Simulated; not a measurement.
# Au2Rb2Se2, PBE: a self-consistent calculation at fixed positions

Program: an electronic-structure code (development build), plane waves with its own PAW datasets. The cell is strained, with displaced atoms. It was generated, and needn't be a real material.

## Input

Lengths are in Å, energies in eV and positions fractional. Keys for the starting density, mixing and convergence are left out.

```yaml
crystal:
  lattice:
    - [3.350666, 4.261572, 0.027921]
    - [3.571202, -4.441081, 0.064261]
    - [-0.091665, 0.029414, -6.994337]
  atoms:
    - { symbol: Au, position: [0.994992, 0.034929, 0.028226] }
    - { symbol: Au, position: [0.002075, 0.02395, 0.520753] }
    - { symbol: Rb, position: [0.339284, 0.627752, 0.753147] }
    - { symbol: Rb, position: [0.579848, 0.37953, 0.272492] }
    - { symbol: Se, position: [0.767875, 0.227567, 0.747488] }
    - { symbol: Se, position: [0.297287, 0.787859, 0.25924] }
kpoints:
  mp_grid: { grid: [4, 3, 3], shift: [0.0, 0.5, 0.0] }
magnetization:
  spin_polarized: false
scf:
  occupations: { method: fermi_dirac }
  lower_state_search: "off"
hamiltonian:
  pseudopotentials: { kind: paw }
  xc: pbe
basis:
  ecutwfc: 420
```

## Result

- Free energy: -43774.5860 eV per cell, -7295.7643 eV per atom (its zero depends on the PAW datasets)
- Energy extrapolated to zero smearing: -43774.5858 eV per cell
- Valence electrons: 88
- k-points at the start of the run: 19
- Spin: not polarised

Electrons near each atom are the smooth valence density's integral over a sphere (radii in Å: Au 1.40, Rb 1.40, Se 1.40). The spheres may overlap, only waves up to 11 Å⁻¹ are summed, and the values aren't ionic charges.

| Atom | Electrons |
|---|---|
| Au 1 | 17.63 |
| Au 2 | 17.71 |
| Rb 3 | 7.45 |
| Rb 4 | 7.47 |
| Se 5 | 14.96 |
| Se 6 | 14.83 |

Long-wave Fourier components of the smooth valence density, as the integral over the cell of the density times exp(-iG·r), in electrons:

| h k l | d, Å | Re | Im |
|---|---|---|---|
| 0 0 1 | 6.992 | -2.12 | -0.77 |
| 0 1 0 | 5.551 | 27.8 | -6.01 |
| 1 0 0 | 5.281 | 20.3 | -1.70 |
| 0 1 -1 | 4.403 | -17.2 | 0.88 |
| 1 -1 0 | 4.347 | 3.58 | 10.0 |
| 0 1 1 | 4.294 | 17.2 | -2.58 |
| 1 0 -1 | 4.246 | 18.3 | -5.90 |
| 1 0 1 | 4.183 | -16.7 | 7.18 |
| 1 -1 1 | 3.704 | -11.6 | -0.81 |
| 1 -1 -1 | 3.680 | 12.1 | 5.17 |
| 0 0 2 | 3.496 | -8.43 | -5.41 |
| 1 1 0 | 3.457 | 56.9 | -8.00 |
| 1 1 -1 | 3.131 | 4.50 | -1.18 |
| 1 1 1 | 3.067 | -7.15 | 0.99 |

This state isn't known to be the ground state.
